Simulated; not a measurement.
# Bi2Ag2Eu2, PBE: a self-consistent calculation at fixed positions

Program: an electronic-structure code (development build), plane waves with its own PAW datasets. The cell is strained, with displaced atoms. It was generated, and needn't be a real material.

## Input

Lengths are in Å, energies in eV and positions fractional. Keys for the starting density, mixing and convergence are left out.

```yaml
crystal:
  lattice:
    - [4.837631, 0.080301, -0.028609]
    - [-2.349273, 4.011766, 0.125416]
    - [-0.047744, 0.214114, 8.162649]
  atoms:
    - { symbol: Bi, position: [0.326281, 0.667486, 0.25487] }
    - { symbol: Bi, position: [0.66617, 0.326782, 0.750026] }
    - { symbol: Ag, position: [0.323749, 0.661623, 0.745132] }
    - { symbol: Ag, position: [0.665195, 0.322156, 0.249837] }
    - { symbol: Eu, position: [0.004859, 0.00393, 0.998247] }
    - { symbol: Eu, position: [0.009809, 0.010685, 0.502234] }
kpoints:
  mp_grid: { grid: [4, 5, 3], shift: [0.0, 0.0, 0.0] }
magnetization:
  spin_polarized: false
scf:
  occupations: { method: fermi_dirac }
  lower_state_search: "off"
hamiltonian:
  pseudopotentials: { kind: paw }
  xc: pbe
basis:
  ecutwfc: 420
```

## Result

- Free energy: -57496.7138 eV per cell, -9582.7856 eV per atom (its zero depends on the PAW datasets)
- Energy extrapolated to zero smearing: -57495.8031 eV per cell
- Valence electrons: 102
- k-points at the start of the run: 31
- Spin: not polarised

Electrons near each atom are the smooth valence density's integral over a sphere (radii in Å: Bi 1.40, Ag 1.40, Eu 1.40). The spheres may overlap, only waves up to 11 Å⁻¹ are summed, and the values aren't ionic charges.

| Atom | Electrons |
|---|---|
| Bi 1 | 13.04 |
| Bi 2 | 13.04 |
| Ag 3 | 18.18 |
| Ag 4 | 18.18 |
| Eu 5 | 14.72 |
| Eu 6 | 14.73 |

Long-wave Fourier components of the smooth valence density, as its integral over the cell times exp(-iG·r), in electrons:

| h k l | d, Å | Re | Im |
|---|---|---|---|
| 0 0 1 | 8.153 | -0.95 | 0.38 |
| 1 0 0 | 4.215 | -0.32 | -1.89 |
| 1 -1 0 | 4.090 | -3.32 | 0.20 |
| 0 0 2 | 4.077 | -26.7 | -0.39 |
| 0 1 0 | 4.046 | -0.49 | -2.03 |
| 1 0 1 | 3.770 | 8.65 | 1.81 |
| 1 0 -1 | 3.719 | -7.99 | 0.26 |
| 1 -1 -1 | 3.713 | 8.30 | -1.55 |
| 0 1 1 | 3.705 | -7.75 | -0.85 |
| 1 -1 1 | 3.600 | -7.60 | 0.01 |
| 0 1 -1 | 3.549 | 8.60 | 0.52 |
| 1 0 2 | 2.955 | 38.1 | -0.24 |
| 0 1 2 | 2.952 | 38.6 | 0.03 |
| 1 -1 -2 | 2.944 | 40.4 | -0.24 |

This state isn't known to be the ground state.
